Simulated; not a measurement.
# PbO3ZrCeSb, PBE +U: a self-consistent calculation at fixed positions

Program: an electronic-structure code (development build), plane waves with its own PAW datasets. The cell is a stack of two films. It was generated, and needn't be a real material.

## Input

Lengths are in Å, energies in eV and positions fractional. Keys for the starting density, mixing and convergence are left out.

```yaml
crystal:
  lattice:
    - [4.266823, 0.027095, 0.022407]
    - [0.0272, 4.294442, 0.056899]
    - [0.041344, 0.104582, 7.796349]
  atoms:
    - { symbol: Pb, position: [0.100822, 0.927653, 0.344973] }
    - { symbol: O, position: [0.589524, 0.411133, 0.358411] }
    - { symbol: O, position: [0.58314, 0.889779, 0.110047] }
    - { symbol: O, position: [0.092656, 0.415311, 0.118108] }
    - { symbol: Zr, position: [0.588146, 0.403495, 0.118691] }
    - { symbol: Ce, position: [0.98349, 0.853891, 0.737378], spin: 1.0 }
    - { symbol: Sb, position: [0.486493, 0.352781, 0.732653] }
kpoints:
  mp_grid: { grid: [4, 4, 3], shift: [0.5, 0.5, 0.5] }
magnetization:
  spin_polarized: true
scf:
  occupations: { method: fermi_dirac }
hamiltonian:
  pseudopotentials: { kind: paw }
  xc: pbe
  hubbard:
    projectors: all-electron-ortho-atomic
    sites: [{ species: Ce, l: f, u_eff: 2.51 }]
basis:
  ecutwfc: 420
```

## Result

- Free energy: -30855.7376 eV per cell, -4407.9625 eV per atom (its zero depends on the PAW datasets)
- Energy extrapolated to zero smearing: -30855.7240 eV per cell
- Valence electrons: 71
- k-points at the start of the run: 24
- Spin: collinear
- Total spin moment of the cell: about 1.0 μB

Electrons near each atom are the smooth valence density's integral over a sphere (radii in Å: Pb 1.40, O 0.95, Zr 1.40, Ce 1.40, Sb 1.40). The spheres may overlap, only waves up to 11 Å⁻¹ are summed, and the values aren't ionic charges. The spin moments are the program's own, from other spheres that don't overlap.

| Atom | Electrons | Spin moment, μB |
|---|---|---|
| Pb 1 | 11.75 | 0.01 |
| O 2 | 5.65 | 0.00 |
| O 3 | 5.63 | 0.00 |
| O 4 | 5.64 | 0.00 |
| Zr 5 | 10.55 | 0.00 |
| Ce 6 | 9.38 | 0.97 |
| Sb 7 | 13.33 | -0.03 |

Eigenvalues of the Hubbard occupation matrices (spin up; spin down):

- Ce 6 4f: 0.00 0.01 0.01 0.01 0.02 0.02 0.98; 0.00 0.01 0.01 0.01 0.01 0.02 0.02

Long-wave Fourier components of the smooth valence density, as its integral over the cell times exp(-iG·r), in electrons:

| h k l | d, Å | Re | Im |
|---|---|---|---|
| 0 0 1 | 7.794 | 3.51 | -5.77 |
| 0 1 0 | 4.293 | -5.35 | -5.85 |
| 1 0 0 | 4.266 | -7.88 | 0.75 |
| 0 0 2 | 3.897 | -19.6 | -7.48 |
| 0 1 1 | 3.803 | -4.04 | -3.79 |
| 1 0 1 | 3.759 | -5.26 | 1.30 |
| 1 0 -1 | 3.726 | -5.85 | 6.78 |
| 0 1 -1 | 3.719 | -8.13 | -1.14 |
| 1 1 0 | 3.045 | 16.1 | 9.90 |
| 1 -1 0 | 3.007 | 13.2 | -17.6 |
| 0 1 2 | 2.924 | -3.39 | 10.9 |
| 1 0 2 | 2.892 | 6.25 | 9.38 |
| 1 0 -2 | 2.863 | -2.06 | -5.94 |
| 1 1 1 | 2.862 | -21.7 | -1.09 |

This state isn't known to be the ground state. An open f shell has many self-consistent states, and a run often ends in a higher one.
